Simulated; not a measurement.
# Sm2Au6, r2SCAN +U: a self-consistent calculation at fixed positions

Program: an electronic-structure code (development build), plane waves with its own PAW datasets. The cell matches entry 1510513 of the Crystallography Open Database, at 0.968 times its volume per atom.

## Input

Lengths are in Å, energies in eV and positions fractional. Keys for the starting density, mixing and convergence are left out.

```yaml
crystal:
  lattice:
    - [6.32767477, 0.0, 0.0]
    - [0.0, 4.91218273, 0.0]
    - [0.0, 0.0, 5.01307734]
  atoms:
    - { symbol: Sm, position: [0.0, 0.0, 0.655], spin: 5.0 }
    - { symbol: Sm, position: [0.5, 0.5, 0.345], spin: -5.0 }
    - { symbol: Au, position: [0.0, 0.5, 0.345] }
    - { symbol: Au, position: [0.5, 0.0, 0.655] }
    - { symbol: Au, position: [0.25, 0.0, 0.155] }
    - { symbol: Au, position: [0.75, 0.0, 0.155] }
    - { symbol: Au, position: [0.75, 0.5, 0.845] }
    - { symbol: Au, position: [0.25, 0.5, 0.845] }
kpoints:
  mp_grid: { grid: [3, 4, 4], shift: [0.0, 0.0, 0.5] }
magnetization:
  spin_polarized: true
scf:
  occupations: { method: fermi_dirac }
hamiltonian:
  pseudopotentials: { kind: paw }
  xc: r2scan
  hubbard:
    projectors: all-electron-ortho-atomic
    sites: [{ species: Sm, l: f, u_eff: 3.63 }]
basis:
  ecutwfc: 500
```

## Result

- Free energy: -95500.9745 eV per cell, -11937.6218 eV per atom (its zero depends on the PAW datasets)
- Energy extrapolated to zero smearing: -95500.8870 eV per cell
- Valence electrons: 146
- k-points at the start of the run: 24 (the crystal's symmetry wasn't imposed)
- Spin: collinear
- Total spin moment of the cell: about 0.0 μB

Electrons near each atom are the smooth valence density's integral over a sphere (radii in Å: Sm 1.40, Au 1.40). The spheres may overlap, only waves up to 11 Å⁻¹ are summed, and the values aren't ionic charges. The spin moments are the program's own, from other spheres that don't overlap.

| Atom | Electrons | Spin moment, μB |
|---|---|---|
| Sm 1 | 13.77 | 5.28 |
| Sm 2 | 13.77 | -5.28 |
| Au 3 | 17.94 | 0.00 |
| Au 4 | 17.94 | 0.00 |
| Au 5 | 17.96 | 0.00 |
| Au 6 | 17.96 | 0.00 |
| Au 7 | 17.96 | 0.00 |
| Au 8 | 17.96 | 0.00 |

Long-wave Fourier components of the smooth valence density, as its integral over the cell times exp(-iG·r), in electrons:

| h k l | d, Å | Re | Im |
|---|---|---|---|
| 0 0 1 | 5.013 | 3.84 | 0.00 |
| 1 0 1 | 3.929 | 0.00 | -5.69 |
| 1 0 -1 | 3.929 | 0.00 | 5.69 |
| 1 1 0 | 3.880 | -6.85 | 0.00 |
| 1 -1 0 | 3.880 | -6.85 | 0.00 |
| 0 1 1 | 3.509 | 0.00 | -5.68 |
| 0 1 -1 | 3.509 | 0.00 | 5.68 |
| 2 0 0 | 3.164 | -6.37 | 0.00 |
| 1 1 1 | 3.068 | 3.61 | 0.00 |
| 1 1 -1 | 3.068 | 3.61 | 0.00 |
| 1 -1 1 | 3.068 | 3.61 | 0.00 |
| 1 -1 -1 | 3.068 | 3.61 | 0.00 |
| 2 0 1 | 2.675 | -44.0 | 0.00 |
| 2 0 -1 | 2.675 | -44.0 | 0.00 |

A later search on this cell and these settings reached a lower state, so the state above isn't the ground state. An open f shell has many self-consistent states, and a run often ends in a higher one.
